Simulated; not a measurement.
# Co2Pt4Cr2, r2SCAN: a self-consistent calculation at fixed positions

Program: an electronic-structure code (development build), plane waves with its own PAW datasets. The cell is strained, with displaced atoms. It was generated, and needn't be a real material.

## Input

Lengths are in Å, energies in eV and positions fractional. Keys for the starting density, mixing and convergence are left out.

```yaml
crystal:
  lattice:
    - [3.797711, -0.035783, -0.059607]
    - [-0.035783, 3.777729, -0.026865]
    - [-0.116935, -0.052702, 7.434116]
  atoms:
    - { symbol: Co, position: [0.519831, 0.514965, 0.987385] }
    - { symbol: Co, position: [0.471928, 0.522585, 0.489853] }
    - { symbol: Pt, position: [0.016457, 0.501397, 0.255056] }
    - { symbol: Pt, position: [0.990847, 0.480449, 0.743917] }
    - { symbol: Pt, position: [0.515684, 0.040997, 0.239496] }
    - { symbol: Pt, position: [0.534979, 0.019485, 0.731828] }
    - { symbol: Cr, position: [0.001249, 0.002989, 0.98624] }
    - { symbol: Cr, position: [0.041207, 0.020798, 0.513778] }
kpoints:
  mp_grid: { grid: [5, 5, 3], shift: [0.0, 0.0, 0.0] }
magnetization:
  spin_polarized: false
scf:
  occupations: { method: tetrahedron }
  lower_state_search: "off"
hamiltonian:
  pseudopotentials: { kind: paw }
  xc: r2scan
basis:
  ecutwfc: 500
```

## Result

- Free energy: -67173.6893 eV per cell, -8396.7112 eV per atom (its zero depends on the PAW datasets)
- Valence electrons: 134
- k-points at the start of the run: 38
- Spin: not polarised

Electrons near each atom are the smooth valence density's integral over a sphere (radii in Å: Co 1.39, Pt 1.40, Cr 1.40). The spheres may overlap, only waves up to 11 Å⁻¹ are summed, and the values aren't ionic charges.

| Atom | Electrons |
|---|---|
| Co 1 | 16.84 |
| Co 2 | 17.02 |
| Pt 3 | 17.25 |
| Pt 4 | 17.44 |
| Pt 5 | 17.26 |
| Pt 6 | 17.44 |
| Cr 7 | 13.52 |
| Cr 8 | 13.75 |

Long-wave Fourier components of the smooth valence density, as its integral over the cell times exp(-iG·r), in electrons:

| h k l | d, Å | Re | Im |
|---|---|---|---|
| 0 0 1 | 7.431 | -1.96 | 2.39 |
| 1 0 0 | 3.796 | -6.30 | -0.04 |
| 0 1 0 | 3.777 | -6.87 | -4.66 |
| 0 0 2 | 3.715 | -2.39 | -0.81 |
| 1 0 -1 | 3.424 | 3.38 | 4.52 |
| 0 1 -1 | 3.387 | 0.13 | -1.37 |
| 0 1 1 | 3.347 | 0.40 | 2.37 |
| 1 0 1 | 3.338 | -3.42 | 8.10 |
| 1 -1 0 | 2.703 | 1.64 | 3.36 |
| 1 0 -2 | 2.698 | -7.37 | -5.46 |
| 0 1 -2 | 2.668 | -4.55 | 12.8 |
| 1 1 0 | 2.652 | 2.79 | 0.28 |
| 0 1 2 | 2.630 | -7.02 | -0.47 |
| 1 0 2 | 2.614 | -6.63 | -5.36 |

This state isn't known to be the ground state.
